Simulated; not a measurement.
# Ga2Li2C3, r2SCAN with spin-orbit coupling: a self-consistent calculation at fixed positions

Program: an electronic-structure code (development build), plane waves with its own PAW datasets. The cell is a known structure type with other elements put in, then strained and with its atoms displaced. It was generated, and needn't be a real material.

## Input

Lengths are in Å, energies in eV and positions fractional. Keys for the starting density, mixing and convergence are left out.

```yaml
crystal:
  lattice:
    - [-0.002568, 2.890291, -0.038327]
    - [5.202695, -1.449686, 0.035512]
    - [1.96525, 0.058702, -4.566878]
  atoms:
    - { symbol: Ga, position: [0.409038, 0.798317, 0.805906] }
    - { symbol: Ga, position: [0.607193, 0.200825, 0.185111] }
    - { symbol: Li, position: [0.14789, 0.314127, 0.679454] }
    - { symbol: Li, position: [0.835774, 0.684883, 0.336202] }
    - { symbol: C, position: [0.246013, 0.483618, 0.27803] }
    - { symbol: C, position: [0.735256, 0.502787, 0.724931] }
    - { symbol: C, position: [0.99494, 0.000561, 0.992893] }
kpoints:
  mp_grid: { grid: [6, 4, 4], shift: [0.5, 0.0, 0.0] }
magnetization:
  noncollinear: true
  spin_orbit: true
scf:
  occupations: { method: cold, width: 0.013 }
hamiltonian:
  pseudopotentials: { kind: paw_fr }
  xc: r2scan
basis:
  ecutwfc: 500
```

## Result

- Free energy: -8730.2383 eV per cell, -1247.1769 eV per atom (its zero depends on the PAW datasets)
- Energy extrapolated to zero smearing: -8730.2382 eV per cell
- Valence electrons: 44
- k-points at the start of the run: 48
- Spin: spinor wavefunctions, with every site's spin moment under 0.01 μB

Electrons near each atom are the smooth valence density's integral over a sphere (radii in Å: Ga 1.40, Li 1.40, C 1.06). The spheres may overlap, only waves up to 11 Å⁻¹ are summed, and the values aren't ionic charges.

| Atom | Electrons |
|---|---|
| Ga 1 | 12.23 |
| Ga 2 | 12.28 |
| Li 3 | 4.98 |
| Li 4 | 4.68 |
| C 5 | 3.58 |
| C 6 | 3.64 |
| C 7 | 3.70 |

Long-wave Fourier components of the smooth valence density, as its integral over the cell times exp(-iG·r), in electrons:

| h k l | d, Å | Re | Im |
|---|---|---|---|
| 0 1 0 | 4.784 | 1.42 | -0.29 |
| 0 0 1 | 4.572 | 7.89 | 0.50 |
| 0 1 1 | 4.239 | -7.88 | -0.57 |
| 0 1 -1 | 2.801 | 18.3 | -0.60 |
| 1 -1 0 | 2.775 | -9.27 | 0.93 |
| 1 0 0 | 2.757 | -9.95 | 0.90 |
| 0 2 1 | 2.575 | -13.2 | -0.33 |
| 1 0 1 | 2.520 | 3.82 | -0.12 |
| 0 1 2 | 2.475 | -10.7 | -0.41 |
| 1 -1 -1 | 2.471 | 4.06 | -0.29 |
| 0 2 0 | 2.392 | -10.2 | 0.18 |
| 0 0 2 | 2.286 | -14.3 | -0.27 |
| 1 -1 1 | 2.284 | -11.8 | 0.50 |
| 1 0 -1 | 2.228 | -11.4 | 0.87 |

A later search on this cell and these settings reached a state 6.2 meV per atom lower, so the state above isn't the ground state.
